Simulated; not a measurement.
# Fe2Cl2O2, r2SCAN: a self-consistent calculation at fixed positions

Program: an electronic-structure code (development build), plane waves with its own PAW datasets. The cell is strained, with displaced atoms. It was generated, and needn't be a real material.

## Input

Lengths are in Å, energies in eV and positions fractional. Keys for the starting density, mixing and convergence are left out.

```yaml
crystal:
  lattice:
    - [3.65959, -0.014314, 0.000819]
    - [-0.029981, 7.664993, -0.013716]
    - [0.000716, -0.00572, 3.201747]
  atoms:
    - { symbol: Fe, position: [0.231187, 0.090818, 0.751213] }
    - { symbol: Fe, position: [0.733175, 0.89157, 0.253498] }
    - { symbol: Cl, position: [0.273909, 0.321749, 0.273946] }
    - { symbol: Cl, position: [0.741989, 0.661818, 0.788162] }
    - { symbol: O, position: [0.319924, 0.932094, 0.30226] }
    - { symbol: O, position: [0.759713, 0.056427, 0.734273] }
kpoints:
  mp_grid: { grid: [5, 3, 6], shift: [0.5, 0.0, 0.0] }
magnetization:
  spin_polarized: false
scf:
  occupations: { method: gaussian, width: 0.2048 }
  lower_state_search: "off"
hamiltonian:
  pseudopotentials: { kind: paw }
  xc: r2scan
basis:
  ecutwfc: 500
```

## Result

- Free energy: -12274.8566 eV per cell, -2045.8094 eV per atom (its zero depends on the PAW datasets)
- Energy extrapolated to zero smearing: -12274.7928 eV per cell
- Valence electrons: 58
- k-points at the start of the run: 46
- Spin: not polarised

Electrons near each atom are the smooth valence density's integral over a sphere (radii in Å: Fe 1.40, Cl 1.28, O 0.95). The spheres may overlap, only waves up to 11 Å⁻¹ are summed, and the values aren't ionic charges.

| Atom | Electrons |
|---|---|
| Fe 1 | 16.55 |
| Fe 2 | 17.06 |
| Cl 3 | 6.18 |
| Cl 4 | 6.20 |
| O 5 | 5.92 |
| O 6 | 5.78 |

Long-wave Fourier components of the smooth valence density, as its integral over the cell times exp(-iG·r), in electrons:

| h k l | d, Å | Re | Im |
|---|---|---|---|
| 0 1 0 | 7.665 | 28.7 | 1.38 |
| 0 2 0 | 3.832 | 9.97 | 0.84 |
| 1 0 0 | 3.659 | -2.51 | 0.56 |
| 1 -1 0 | 3.312 | 16.3 | 1.58 |
| 1 1 0 | 3.292 | -18.2 | -2.71 |
| 0 0 1 | 3.202 | -1.79 | 0.21 |
| 0 1 -1 | 2.958 | -12.5 | -0.26 |
| 0 1 1 | 2.951 | 8.41 | 1.35 |
| 1 -2 0 | 2.657 | 9.42 | 2.85 |
| 1 2 0 | 2.636 | -10.0 | -4.96 |
| 0 3 0 | 2.555 | 2.22 | 0.12 |
| 0 2 -1 | 2.461 | -29.3 | -4.82 |
| 0 2 1 | 2.453 | 26.8 | 1.28 |
| 1 0 1 | 2.410 | 8.66 | 5.60 |

This state isn't known to be the ground state.
